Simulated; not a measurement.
# La2CoRuAlC, r2SCAN: a self-consistent calculation at fixed positions

Program: an electronic-structure code (development build), plane waves with its own PAW datasets. The cell is a crystal's, with a point defect. It was generated, and needn't be a real material.

## Input

Lengths are in Å, energies in eV and positions fractional. Keys for the starting density, mixing and convergence are left out.

```yaml
crystal:
  lattice:
    - [-2.1414, 3.140998, 4.657173]
    - [4.293521, 0.005725, 0.001083]
    - [2.149768, 3.151111, -4.660125]
  atoms:
    - { symbol: La, position: [0.194931, 0.691168, 0.811817] }
    - { symbol: La, position: [0.834132, 0.305336, 0.195444] }
    - { symbol: Co, position: [0.298286, 0.99336, 0.286627] }
    - { symbol: Ru, position: [0.686865, 0.022624, 0.667493] }
    - { symbol: Al, position: [0.499489, 0.508382, 0.489351] }
    - { symbol: C, position: [0.989429, 0.019047, 0.985339] }
kpoints:
  mp_grid: { grid: [4, 5, 4], shift: [0.5, 0.5, 0.0] }
magnetization:
  spin_polarized: false
scf:
  occupations: { method: fermi_dirac }
  lower_state_search: "off"
hamiltonian:
  pseudopotentials: { kind: paw }
  xc: r2scan
total_charge: -2
basis:
  ecutwfc: 500
```

## Result

- Free energy: -24321.3709 eV per cell, -4053.5618 eV per atom (its zero depends on the PAW datasets)
- Energy extrapolated to zero smearing: -24321.2907 eV per cell
- Valence electrons: 64
- k-points at the start of the run: 40
- Spin: not polarised

Electrons near each atom are the smooth valence density's integral over a sphere (radii in Å: La 1.40, Co 1.39, Ru 1.40, Al 1.40, C 1.06). The spheres may overlap, only waves up to 11 Å⁻¹ are summed, and the values aren't ionic charges.

| Atom | Electrons |
|---|---|
| La 1 | 8.37 |
| La 2 | 8.40 |
| Co 3 | 17.19 |
| Ru 4 | 15.67 |
| Al 5 | 2.55 |
| C 6 | 3.87 |

Long-wave Fourier components of the smooth valence density, as its integral over the cell times exp(-iG·r), in electrons:

| h k l | d, Å | Re | Im |
|---|---|---|---|
| 0 0 1 | 5.217 | -3.23 | -3.16 |
| 1 0 0 | 5.212 | -1.85 | -2.57 |
| 1 0 -1 | 4.659 | 23.1 | -2.20 |
| 0 1 0 | 3.900 | 23.6 | -1.45 |
| 1 -1 -1 | 3.899 | 22.7 | -0.73 |
| 0 1 1 | 3.551 | -13.2 | -3.08 |
| 1 -1 0 | 3.542 | -16.9 | -1.75 |
| 1 0 1 | 3.146 | -5.72 | -2.04 |
| 1 -1 -2 | 2.824 | 1.77 | 3.83 |
| 1 1 0 | 2.824 | 2.16 | -3.53 |
| 0 1 -1 | 2.821 | -0.99 | 4.23 |
| 2 -1 -1 | 2.818 | -1.62 | -3.24 |
| 1 0 -2 | 2.786 | -11.8 | 4.87 |
| 2 0 -1 | 2.784 | -11.5 | -1.49 |

This state isn't known to be the ground state.
